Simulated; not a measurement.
# LaIn3Zr, r2SCAN: a self-consistent calculation at fixed positions

Program: an electronic-structure code (development build), plane waves with its own PAW datasets. The cell is a known structure type with other elements put in, then strained and with its atoms displaced. It was generated, and needn't be a real material.

## Input

Lengths are in Å, energies in eV and positions fractional. Keys for the starting density, mixing and convergence are left out.

```yaml
crystal:
  lattice:
    - [-0.108273, 4.67542, 0.052237]
    - [4.70185, -0.108273, 0.045513]
    - [2.235504, 2.213235, -6.396758]
  atoms:
    - { symbol: La, position: [0.961111, 0.014196, 0.027231] }
    - { symbol: In, position: [0.6385, 0.606654, 0.778277] }
    - { symbol: In, position: [0.416823, 0.407616, 0.190493] }
    - { symbol: In, position: [0.750013, 0.250443, 0.514442] }
    - { symbol: Zr, position: [0.216007, 0.781212, 0.491818] }
kpoints:
  mp_grid: { grid: [4, 4, 3], shift: [0.0, 0.5, 0.5] }
magnetization:
  spin_polarized: false
scf:
  occupations: { method: fermi_dirac }
  lower_state_search: "off"
hamiltonian:
  pseudopotentials: { kind: paw }
  xc: r2scan
basis:
  ecutwfc: 500
```

## Result

- Free energy: -27296.8319 eV per cell, -5459.3664 eV per atom (its zero depends on the PAW datasets)
- Energy extrapolated to zero smearing: -27296.7768 eV per cell
- Valence electrons: 62
- k-points at the start of the run: 24
- Spin: not polarised

Electrons near each atom are the smooth valence density's integral over a sphere (radii in Å: La 1.40, In 1.40, Zr 1.40). The spheres may overlap, only waves up to 11 Å⁻¹ are summed, and the values aren't ionic charges.

| Atom | Electrons |
|---|---|
| La 1 | 8.10 |
| In 2 | 11.69 |
| In 3 | 11.64 |
| In 4 | 11.48 |
| Zr 5 | 9.86 |

Long-wave Fourier components of the smooth valence density, as its integral over the cell times exp(-iG·r), in electrons:

| h k l | d, Å | Re | Im |
|---|---|---|---|
| 0 0 1 | 6.444 | -6.81 | -0.36 |
| 0 1 0 | 4.442 | -7.96 | -1.52 |
| 1 0 0 | 4.424 | -6.89 | 5.88 |
| 0 1 1 | 4.385 | -9.51 | -0.95 |
| 1 0 1 | 4.360 | -12.9 | -0.04 |
| 1 -1 0 | 3.392 | 6.58 | -3.30 |
| 1 1 1 | 3.238 | 6.07 | -1.72 |
| 0 0 2 | 3.222 | 4.72 | -5.00 |
| 0 1 -1 | 3.202 | 7.53 | 1.65 |
| 1 0 -1 | 3.198 | 9.95 | -1.96 |
| 0 1 2 | 3.139 | 8.92 | -2.65 |
| 1 0 2 | 3.127 | 12.5 | 1.77 |
| 1 -1 -1 | 3.004 | 19.4 | 3.97 |
| 1 -1 1 | 2.999 | 21.8 | 2.44 |

This state isn't known to be the ground state.
